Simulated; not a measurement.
# Co2Se2, PBE +U: a self-consistent calculation at fixed positions

Program: an electronic-structure code (development build), plane waves with its own PAW datasets. The cell is a known structure type with other elements put in, at an estimated volume. It was generated, and needn't be a real material.

## Input

Lengths are in Å, energies in eV and positions fractional. Keys for the starting density, mixing and convergence are left out.

```yaml
crystal:
  lattice:
    - [5.35329515, 2.67664757, 2.67664757]
    - [2.67664757, 5.35329515, 2.67664757]
    - [2.67664757, 2.67664757, 5.35329515]
  atoms:
    - { symbol: Co, position: [0.0, 0.0, 0.0], spin: 3.0 }
    - { symbol: Co, position: [0.5, 0.5, 0.5], spin: 3.0 }
    - { symbol: Se, position: [0.25, 0.25, 0.25] }
    - { symbol: Se, position: [0.75, 0.75, 0.75] }
kpoints:
  mp_grid: { grid: [6, 6, 6], shift: [0.0, 0.0, 0.0] }
magnetization:
  spin_polarized: true
scf:
  occupations: { method: fermi_dirac }
hamiltonian:
  pseudopotentials: { kind: paw }
  xc: pbe
  hubbard:
    projectors: all-electron-ortho-atomic
    sites: [{ species: Co, l: d, u_eff: 4.89 }]
basis:
  ecutwfc: 420
```

## Result

- Free energy: -21187.0191 eV per cell, -5296.7548 eV per atom (its zero depends on the PAW datasets)
- Energy extrapolated to zero smearing: -21187.0187 eV per cell
- Valence electrons: 66
- k-points at the start of the run: 112 (the crystal's symmetry wasn't imposed)
- Spin: collinear
- Total spin moment of the cell: about 0.0 μB

Electrons near each atom are the smooth valence density's integral over a sphere (radii in Å: Co 1.39, Se 1.40). The spheres may overlap, only waves up to 11 Å⁻¹ are summed, and the values aren't ionic charges. The spin moments are the program's own, from other spheres that don't overlap.

| Atom | Electrons | Spin moment, μB |
|---|---|---|
| Co 1 | 15.99 | -2.55 |
| Co 2 | 15.99 | 2.55 |
| Se 3 | 15.13 | 0.00 |
| Se 4 | 15.13 | 0.00 |

Long-wave Fourier components of the smooth valence density, as the integral over the cell of the density times exp(-iG·r), in electrons:

| h k l | d, Å | Re | Im |
|---|---|---|---|
| 0 1 1 | 3.091 | 2.97 | 0.00 |
| 1 0 1 | 3.091 | 2.97 | 0.00 |
| 1 1 0 | 3.091 | 3.03 | 0.00 |
| 2 2 2 | 3.091 | 2.97 | 0.00 |
| 1 1 2 | 2.677 | 43.4 | 0.00 |
| 1 2 1 | 2.677 | 43.5 | 0.00 |
| 2 1 1 | 2.677 | 43.5 | 0.00 |
| 0 1 -1 | 1.893 | 33.1 | 0.00 |
| 1 -1 0 | 1.893 | 32.8 | 0.00 |
| 1 0 -1 | 1.893 | 33.1 | 0.00 |
| 2 3 3 | 1.893 | 32.8 | 0.00 |
| 3 2 3 | 1.893 | 32.8 | 0.00 |
| 3 3 2 | 1.893 | 33.1 | 0.00 |
| 0 2 0 | 1.614 | 3.40 | 0.00 |

This state isn't known to be the ground state.
